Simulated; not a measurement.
# NbSi2, r2SCAN: a self-consistent calculation at fixed positions

Program: an electronic-structure code (development build), plane waves with its own PAW datasets. The cell is a known structure type with other elements put in, at an estimated volume. It was generated, and needn't be a real material.

## Input

Lengths are in Å, energies in eV and positions fractional. Keys for the starting density, mixing and convergence are left out.

```yaml
crystal:
  lattice:
    - [3.569138, 0.0, 0.0]
    - [-1.784569, 3.090967, 0.0]
    - [0.0, 0.0, 3.858024]
  atoms:
    - { symbol: Nb, position: [0.0, 0.0, 0.0] }
    - { symbol: Si, position: [0.3333, 0.6667, 0.5] }
    - { symbol: Si, position: [0.6666, 0.3333, 0.5] }
kpoints:
  mp_grid: { grid: [6, 6, 5], shift: [0.0, 0.0, 0.0] }
magnetization:
  spin_polarized: false
scf:
  occupations: { method: tetrahedron }
  lower_state_search: "off"
hamiltonian:
  pseudopotentials: { kind: paw }
  xc: r2scan
basis:
  ecutwfc: 500
```

## Result

- Free energy: -5839.6379 eV per cell, -1946.5460 eV per atom (its zero depends on the PAW datasets)
- Valence electrons: 21
- k-points at the start of the run: 39
- Spin: not polarised

Electrons near each atom are the smooth valence density's integral over a sphere (radii in Å: Nb 1.40, Si 1.40). The spheres may overlap, only waves up to 11 Å⁻¹ are summed, and the values aren't ionic charges.

| Atom | Electrons |
|---|---|
| Nb 1 | 11.35 |
| Si 2 | 4.53 |
| Si 3 | 4.53 |

Long-wave Fourier components of the smooth valence density, as its integral over the cell times exp(-iG·r), in electrons:

| h k l | d, Å | Re | Im |
|---|---|---|---|
| 0 0 1 | 3.858 | 4.72 | 0.00 |
| 0 1 0 | 3.091 | 5.79 | 0.00 |
| 1 0 0 | 3.091 | 5.79 | 0.00 |
| 1 -1 0 | 3.091 | 5.79 | 0.00 |
| 0 1 1 | 2.412 | 5.55 | 0.00 |
| 0 1 -1 | 2.412 | 5.55 | 0.00 |
| 1 0 1 | 2.412 | 5.55 | 0.00 |
| 1 0 -1 | 2.412 | 5.55 | 0.00 |
| 1 -1 1 | 2.412 | 5.55 | 0.00 |
| 1 -1 -1 | 2.412 | 5.55 | 0.00 |
| 0 0 2 | 1.929 | 3.42 | 0.00 |
| 1 1 0 | 1.785 | 2.57 | 0.00 |
| 1 -2 0 | 1.785 | 2.57 | 0.00 |
| 2 -1 0 | 1.785 | 2.57 | 0.00 |

This state isn't known to be the ground state.
